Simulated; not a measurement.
# Sb4Nd3Pt7, PBE: a self-consistent calculation at fixed positions

Program: an electronic-structure code (development build), plane waves with its own PAW datasets. The cell is disordered. It was generated, and needn't be a real material.

## Input

Lengths are in Å, energies in eV and positions fractional. Keys for the starting density, mixing and convergence are left out.

```yaml
crystal:
  lattice:
    - [7.685749, 0.346696, -0.564311]
    - [0.883429, 6.614274, 1.344252]
    - [-0.284366, -0.315079, 6.150469]
  atoms:
    - { symbol: Sb, position: [0.110428, 0.387287, 0.842252] }
    - { symbol: Sb, position: [0.966878, 0.025915, 0.189256] }
    - { symbol: Nd, position: [0.846895, 0.64605, 0.063754] }
    - { symbol: Nd, position: [0.109709, 0.913338, 0.773362] }
    - { symbol: Nd, position: [0.340863, 0.111476, 0.379018] }
    - { symbol: Pt, position: [0.671133, 0.006689, 0.721174] }
    - { symbol: Pt, position: [0.454222, 0.227529, 0.930503] }
    - { symbol: Pt, position: [0.848069, 0.69054, 0.546674] }
    - { symbol: Pt, position: [0.462045, 0.818485, 0.077646] }
    - { symbol: Pt, position: [0.456611, 0.60408, 0.752373] }
    - { symbol: Pt, position: [0.758751, 0.360811, 0.749923] }
    - { symbol: Pt, position: [0.578123, 0.41287, 0.253157] }
    - { symbol: Sb, position: [0.268446, 0.64485, 0.352027] }
    - { symbol: Sb, position: [0.973851, 0.306088, 0.451767] }
kpoints:
  mp_grid: { grid: [3, 3, 3], shift: [0.5, 0.5, 0.0] }
magnetization:
  spin_polarized: false
scf:
  occupations: { method: fermi_dirac }
  lower_state_search: "off"
hamiltonian:
  pseudopotentials: { kind: paw }
  xc: pbe
basis:
  ecutwfc: 420
```

## Result

- Free energy: -135591.9102 eV per cell, -9685.1364 eV per atom (its zero depends on the PAW datasets)
- Energy extrapolated to zero smearing: -135591.0074 eV per cell
- Valence electrons: 228
- k-points at the start of the run: 14
- Spin: not polarised

Electrons near each atom are the smooth valence density's integral over a sphere (radii in Å: Sb 1.40, Nd 1.40, Pt 1.40). The spheres may overlap, only waves up to 11 Å⁻¹ are summed, and the values aren't ionic charges.

| Atom | Electrons |
|---|---|
| Sb 1 | 13.24 |
| Sb 2 | 13.19 |
| Nd 3 | 11.66 |
| Nd 4 | 11.60 |
| Nd 5 | 11.58 |
| Pt 6 | 16.91 |
| Pt 7 | 17.00 |
| Pt 8 | 16.94 |
| Pt 9 | 16.99 |
| Pt 10 | 16.96 |
| Pt 11 | 17.08 |
| Pt 12 | 16.86 |
| Sb 13 | 13.14 |
| Sb 14 | 13.44 |

Long-wave Fourier components of the smooth valence density, as its integral over the cell times exp(-iG·r), in electrons:

| h k l | d, Å | Re | Im |
|---|---|---|---|
| 1 0 0 | 7.534 | -14.6 | 14.3 |
| 0 1 0 | 6.630 | -15.5 | -2.73 |
| 0 0 1 | 6.037 | 5.95 | 18.8 |
| 1 1 0 | 5.487 | 7.77 | -9.51 |
| 1 0 -1 | 5.090 | -6.54 | -5.76 |
| 0 1 1 | 4.880 | 13.7 | -4.63 |
| 1 -1 0 | 4.587 | 0.44 | -6.24 |
| 1 0 1 | 4.406 | -37.9 | -6.78 |
| 0 1 -1 | 4.139 | 1.57 | 1.76 |
| 1 1 1 | 4.120 | -8.29 | -7.61 |
| 1 -1 -1 | 4.072 | 12.5 | 8.90 |
| 1 1 -1 | 4.004 | 7.87 | 12.2 |
| 2 0 0 | 3.767 | 22.8 | 18.7 |
| 2 1 0 | 3.560 | -14.9 | -15.3 |

This state isn't known to be the ground state.
